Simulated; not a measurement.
# Na2Sb2As2, a composed functional: a self-consistent calculation at fixed positions

Program: an electronic-structure code (development build), plane waves with its own PAW datasets. The cell is a known structure type with other elements put in, at an estimated volume. It was generated, and needn't be a real material.

## Input

Lengths are in Å, energies in eV and positions fractional. Keys for the starting density, mixing and convergence are left out.

```yaml
crystal:
  lattice:
    - [4.232936, 0.0, 0.0]
    - [-2.116468, 3.665833, 0.0]
    - [0.0, 0.0, 9.915264]
  atoms:
    - { symbol: Na, position: [0.0, 0.0, 0.0] }
    - { symbol: Na, position: [0.0, 0.0, 0.5] }
    - { symbol: Sb, position: [0.3333, 0.6667, 0.75] }
    - { symbol: Sb, position: [0.6666, 0.3333, 0.25] }
    - { symbol: As, position: [0.3333, 0.6667, 0.25] }
    - { symbol: As, position: [0.6666, 0.3333, 0.75] }
kpoints:
  mp_grid: { grid: [5, 5, 2], shift: [0.0, 0.0, 0.5] }
magnetization:
  spin_polarized: false
scf:
  occupations: { method: gaussian, width: 0.0607 }
  lower_state_search: "off"
hamiltonian:
  pseudopotentials: { kind: paw }
  xc: { exchange: r2scan, correlation: pbesol }
basis:
  ecutwfc: 500
```

## Result

- Free energy: -25735.8385 eV per cell, -4289.3064 eV per atom (its zero depends on the PAW datasets)
- Energy extrapolated to zero smearing: -25735.8359 eV per cell
- Valence electrons: 78
- k-points at the start of the run: 9
- Spin: not polarised

Electrons near each atom are the smooth valence density's integral over a sphere (radii in Å: Na 1.40, Sb 1.40, As 1.40). The spheres may overlap, only waves up to 11 Å⁻¹ are summed, and the values aren't ionic charges.

| Atom | Electrons |
|---|---|
| Na 1 | 8.14 |
| Na 2 | 8.14 |
| Sb 3 | 13.42 |
| Sb 4 | 13.42 |
| As 5 | 14.46 |
| As 6 | 14.46 |

Long-wave Fourier components of the smooth valence density, as its integral over the cell times exp(-iG·r), in electrons:

| h k l | d, Å | Re | Im |
|---|---|---|---|
| 0 0 2 | 4.958 | -33.9 | 0.00 |
| 0 1 0 | 3.666 | -7.61 | 0.00 |
| 1 0 0 | 3.666 | -7.62 | -0.01 |
| 1 -1 0 | 3.666 | -7.62 | -0.01 |
| 0 1 1 | 3.438 | 1.90 | 0.00 |
| 0 1 -1 | 3.438 | -1.90 | 0.00 |
| 1 0 1 | 3.438 | -1.90 | 0.00 |
| 1 0 -1 | 3.438 | 1.90 | 0.00 |
| 1 -1 1 | 3.438 | 1.90 | 0.00 |
| 1 -1 -1 | 3.438 | -1.90 | 0.00 |
| 0 1 2 | 2.948 | 31.9 | 0.00 |
| 0 1 -2 | 2.948 | 31.9 | 0.00 |
| 1 0 2 | 2.947 | 31.9 | 0.01 |
| 1 0 -2 | 2.947 | 31.9 | 0.01 |

This state isn't known to be the ground state.
